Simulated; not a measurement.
# F8W2Na4, PBEsol: a self-consistent calculation at fixed positions

Program: an electronic-structure code (development build), plane waves with its own PAW datasets. The cell is a known structure type with other elements put in, then strained and with its atoms displaced. It was generated, and needn't be a real material.

## Input

Lengths are in Å, energies in eV and positions fractional. Keys for the starting density, mixing and convergence are left out.

```yaml
crystal:
  lattice:
    - [0.009712, 4.819256, 5.195817]
    - [4.769482, 0.151434, 5.054095]
    - [4.773407, 4.681459, 0.14751]
  atoms:
    - { symbol: F, position: [0.271233, 0.262046, 0.25509] }
    - { symbol: F, position: [0.298879, 0.727554, 0.745371] }
    - { symbol: F, position: [0.269721, 0.271624, 0.712601] }
    - { symbol: F, position: [0.724253, 0.288623, 0.74573] }
    - { symbol: F, position: [0.727711, 0.251212, 0.275487] }
    - { symbol: F, position: [0.73116, 0.736497, 0.740164] }
    - { symbol: F, position: [0.268468, 0.706724, 0.260064] }
    - { symbol: F, position: [0.737413, 0.73599, 0.29165] }
    - { symbol: W, position: [0.373331, 0.375491, 0.379289] }
    - { symbol: W, position: [0.633209, 0.621209, 0.621679] }
    - { symbol: Na, position: [0.990083, 0.005773, 0.006026] }
    - { symbol: Na, position: [0.516373, 0.988833, 0.993254] }
    - { symbol: Na, position: [0.009703, 0.986149, 0.496292] }
    - { symbol: Na, position: [0.006485, 0.499824, 0.999079] }
kpoints:
  mp_grid: { grid: [3, 4, 4], shift: [0.0, 0.5, 0.0] }
magnetization:
  spin_polarized: false
scf:
  occupations: { method: fermi_dirac }
  lower_state_search: "off"
hamiltonian:
  pseudopotentials: { kind: paw }
  xc: pbesol
basis:
  ecutwfc: 420
```

## Result

- Free energy: -32816.2019 eV per cell, -2344.0144 eV per atom (its zero depends on the PAW datasets)
- Energy extrapolated to zero smearing: -32815.8770 eV per cell
- Valence electrons: 120
- k-points at the start of the run: 24
- Spin: not polarised

Electrons near each atom are the smooth valence density's integral over a sphere (radii in Å: F 0.96, W 1.40, Na 1.40). The spheres may overlap, only waves up to 11 Å⁻¹ are summed, and the values aren't ionic charges.

| Atom | Electrons |
|---|---|
| F 1 | 6.72 |
| F 2 | 6.74 |
| F 3 | 6.79 |
| F 4 | 6.78 |
| F 5 | 6.71 |
| F 6 | 6.75 |
| F 7 | 6.80 |
| F 8 | 6.80 |
| W 9 | 13.26 |
| W 10 | 13.47 |
| Na 11 | 8.23 |
| Na 12 | 8.25 |
| Na 13 | 8.25 |
| Na 14 | 8.25 |

Long-wave Fourier components of the smooth valence density, as its integral over the cell times exp(-iG·r), in electrons:

| h k l | d, Å | Re | Im |
|---|---|---|---|
| 1 1 1 | 5.684 | 5.44 | -0.55 |
| 1 0 0 | 5.669 | -7.16 | 1.09 |
| 0 0 1 | 5.462 | -6.01 | 0.04 |
| 0 1 0 | 5.455 | -6.98 | 0.62 |
| 1 1 0 | 5.044 | -0.08 | 1.84 |
| 0 1 1 | 4.767 | 0.50 | -1.36 |
| 1 0 1 | 4.669 | -0.13 | -1.73 |
| 2 1 1 | 3.533 | -18.0 | -0.48 |
| 1 2 1 | 3.466 | -17.9 | -0.34 |
| 1 0 -1 | 3.463 | 17.9 | 2.19 |
| 1 1 2 | 3.340 | -17.1 | 1.43 |
| 1 -1 0 | 3.331 | 17.3 | 2.09 |
| 0 1 -1 | 3.329 | 17.5 | 1.17 |
| 2 2 1 | 3.057 | 25.2 | -1.72 |

This state isn't known to be the ground state.
